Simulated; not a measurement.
# PdHgCl6Cs2, LDA with spin-orbit coupling: a self-consistent calculation at fixed positions

Program: an electronic-structure code (development build), plane waves with its own PAW datasets. The cell matches entry 1534699 of the Crystallography Open Database, at 0.993 times its volume per atom.

## Input

Lengths are in Å, energies in eV and positions fractional. Keys for the starting density, mixing and convergence are left out.

```yaml
crystal:
  lattice:
    - [0.0, 7.414212, 0.0]
    - [7.414212, 0.0, 0.0]
    - [3.707106, 3.707106, -5.423987]
  atoms:
    - { symbol: Pd, position: [0.0, 0.0, 0.0] }
    - { symbol: Hg, position: [0.5, 0.5, 0.0] }
    - { symbol: Cl, position: [0.288, 0.288, 0.424] }
    - { symbol: Cl, position: [0.712, 0.712, 0.576] }
    - { symbol: Cs, position: [0.75, 0.25, 0.5] }
    - { symbol: Cs, position: [0.25, 0.75, 0.5] }
    - { symbol: Cl, position: [0.218, 0.218, 0.0] }
    - { symbol: Cl, position: [0.218, 0.782, 0.0] }
    - { symbol: Cl, position: [0.782, 0.782, 0.0] }
    - { symbol: Cl, position: [0.782, 0.218, 0.0] }
kpoints:
  mp_grid: { grid: [3, 3, 4], shift: [0.0, 0.0, 0.0] }
magnetization:
  noncollinear: true
  spin_orbit: true
scf:
  occupations: { method: gaussian, width: 0.2997 }
hamiltonian:
  pseudopotentials: { kind: paw_fr }
  xc: lda
basis:
  ecutwfc: 420
```

## Result

- Free energy: -37702.2217 eV per cell, -3770.2222 eV per atom (its zero depends on the PAW datasets)
- Energy extrapolated to zero smearing: -37702.2216 eV per cell
- Valence electrons: 98
- k-points at the start of the run: 14
- Spin: spinor wavefunctions, with every site's spin moment under 0.01 μB

Electrons near each atom are the smooth valence density's integral over a sphere (radii in Å: Pd 1.40, Hg 1.40, Cl 1.28, Cs 1.40). The spheres may overlap, only waves up to 11 Å⁻¹ are summed, and the values aren't ionic charges.

| Atom | Electrons |
|---|---|
| Pd 1 | 17.48 |
| Hg 2 | 18.64 |
| Cl 3 | 6.20 |
| Cl 4 | 6.20 |
| Cs 5 | 6.65 |
| Cs 6 | 6.65 |
| Cl 7 | 6.22 |
| Cl 8 | 6.22 |
| Cl 9 | 6.22 |
| Cl 10 | 6.22 |

Long-wave Fourier components of the smooth valence density, as its integral over the cell times exp(-iG·r), in electrons:

| h k l | d, Å | Re | Im |
|---|---|---|---|
| 0 1 0 | 6.121 | 0.44 | 0.00 |
| 1 0 0 | 6.121 | 0.44 | 0.00 |
| 0 1 1 | 6.121 | 0.44 | 0.00 |
| 1 0 1 | 6.121 | 0.44 | 0.00 |
| 0 0 1 | 5.424 | 32.9 | 0.00 |
| 1 1 1 | 5.243 | 32.1 | 0.00 |
| 1 -1 0 | 5.243 | 32.1 | 0.00 |
| 1 1 0 | 3.770 | 29.2 | 0.00 |
| 1 -1 1 | 3.770 | 29.2 | 0.00 |
| 1 -1 -1 | 3.770 | 29.2 | 0.00 |
| 1 1 2 | 3.770 | 29.2 | 0.00 |
| 0 2 1 | 3.707 | 28.5 | 0.00 |
| 2 0 1 | 3.707 | 28.5 | 0.00 |
| 0 1 -1 | 3.250 | 7.22 | 0.00 |

This state isn't known to be the ground state.
